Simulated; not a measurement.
# S8Cs2Ga4Cu2, PBEsol +U: a self-consistent calculation at fixed positions

Program: an electronic-structure code (development build), plane waves with its own PAW datasets. The cell is disordered. It was generated, and needn't be a real material.

## Input

Lengths are in Å, energies in eV and positions fractional. Keys for the starting density, mixing and convergence are left out.

```yaml
crystal:
  lattice:
    - [7.126658, 0.33708, 0.980034]
    - [1.053223, 8.59657, 0.580934]
    - [-0.187364, 0.700575, 6.788939]
  atoms:
    - { symbol: S, position: [0.585076, 0.010312, 0.614903] }
    - { symbol: S, position: [0.995346, 0.295733, 0.438089] }
    - { symbol: Cs, position: [0.053599, 0.891436, 0.45349] }
    - { symbol: Cs, position: [0.60282, 0.833246, 0.108086] }
    - { symbol: S, position: [0.983862, 0.532294, 0.053135] }
    - { symbol: S, position: [0.317365, 0.139145, 0.838342] }
    - { symbol: S, position: [0.360979, 0.329141, 0.068282] }
    - { symbol: S, position: [0.628706, 0.49316, 0.906132] }
    - { symbol: Ga, position: [0.689262, 0.20166, 0.830509] }
    - { symbol: Ga, position: [0.610776, 0.516422, 0.516978] }
    - { symbol: Ga, position: [0.948124, 0.51154, 0.677258] }
    - { symbol: Ga, position: [0.280613, 0.580248, 0.796964] }
    - { symbol: S, position: [0.000366, 0.002072, 0.922392] }
    - { symbol: S, position: [0.046544, 0.232842, 0.084618] }
    - { symbol: Cu, position: [0.684776, 0.290861, 0.250518] }
    - { symbol: Cu, position: [0.261674, 0.487358, 0.385826] }
kpoints:
  mp_grid: { grid: [3, 2, 3], shift: [0.0, 0.5, 0.0] }
magnetization:
  spin_polarized: true
scf:
  occupations: { method: fermi_dirac }
hamiltonian:
  pseudopotentials: { kind: paw }
  xc: pbesol
  hubbard:
    projectors: all-electron-ortho-atomic
    sites: [{ species: Cu, l: d, u: 2.94, j: 0.41 }]
basis:
  ecutwfc: 420
```

## Result

- Free energy: -46397.7000 eV per cell, -2899.8563 eV per atom (its zero depends on the PAW datasets)
- Energy extrapolated to zero smearing: -46397.5568 eV per cell
- Valence electrons: 156
- k-points at the start of the run: 9
- Spin: collinear, with every site's spin moment under 0.01 μB

Electrons near each atom are the smooth valence density's integral over a sphere (radii in Å: S 1.32, Cs 1.40, Ga 1.40, Cu 1.40). The spheres may overlap, only waves up to 11 Å⁻¹ are summed, and the values aren't ionic charges.

| Atom | Electrons |
|---|---|
| S 1 | 5.06 |
| S 2 | 5.09 |
| Cs 3 | 6.69 |
| Cs 4 | 6.70 |
| S 5 | 5.10 |
| S 6 | 5.02 |
| S 7 | 5.12 |
| S 8 | 5.19 |
| Ga 9 | 11.69 |
| Ga 10 | 11.71 |
| Ga 11 | 11.79 |
| Ga 12 | 11.75 |
| S 13 | 5.07 |
| S 14 | 5.11 |
| Cu 15 | 18.08 |
| Cu 16 | 18.08 |

Long-wave Fourier components of the smooth valence density, as its integral over the cell times exp(-iG·r), in electrons:

| h k l | d, Å | Re | Im |
|---|---|---|---|
| 0 1 0 | 8.451 | -44.4 | -30.3 |
| 1 0 0 | 7.063 | -4.98 | 8.27 |
| 0 0 1 | 6.709 | -6.07 | 2.33 |
| 1 1 0 | 5.905 | 21.5 | 18.5 |
| 0 1 1 | 5.681 | 7.53 | -5.51 |
| 1 0 1 | 5.089 | -0.34 | 9.53 |
| 1 -1 0 | 5.037 | -16.8 | 7.20 |
| 0 1 -1 | 4.912 | 31.3 | -10.2 |
| 1 1 1 | 4.878 | -2.79 | -10.9 |
| 1 0 -1 | 4.667 | -3.75 | 1.30 |
| 0 2 0 | 4.226 | 23.8 | -0.05 |
| 1 1 -1 | 4.090 | -4.48 | 6.94 |
| 1 -1 -1 | 4.081 | -6.21 | 5.79 |
| 1 -1 1 | 3.978 | 0.27 | -10.2 |

This state isn't known to be the ground state.
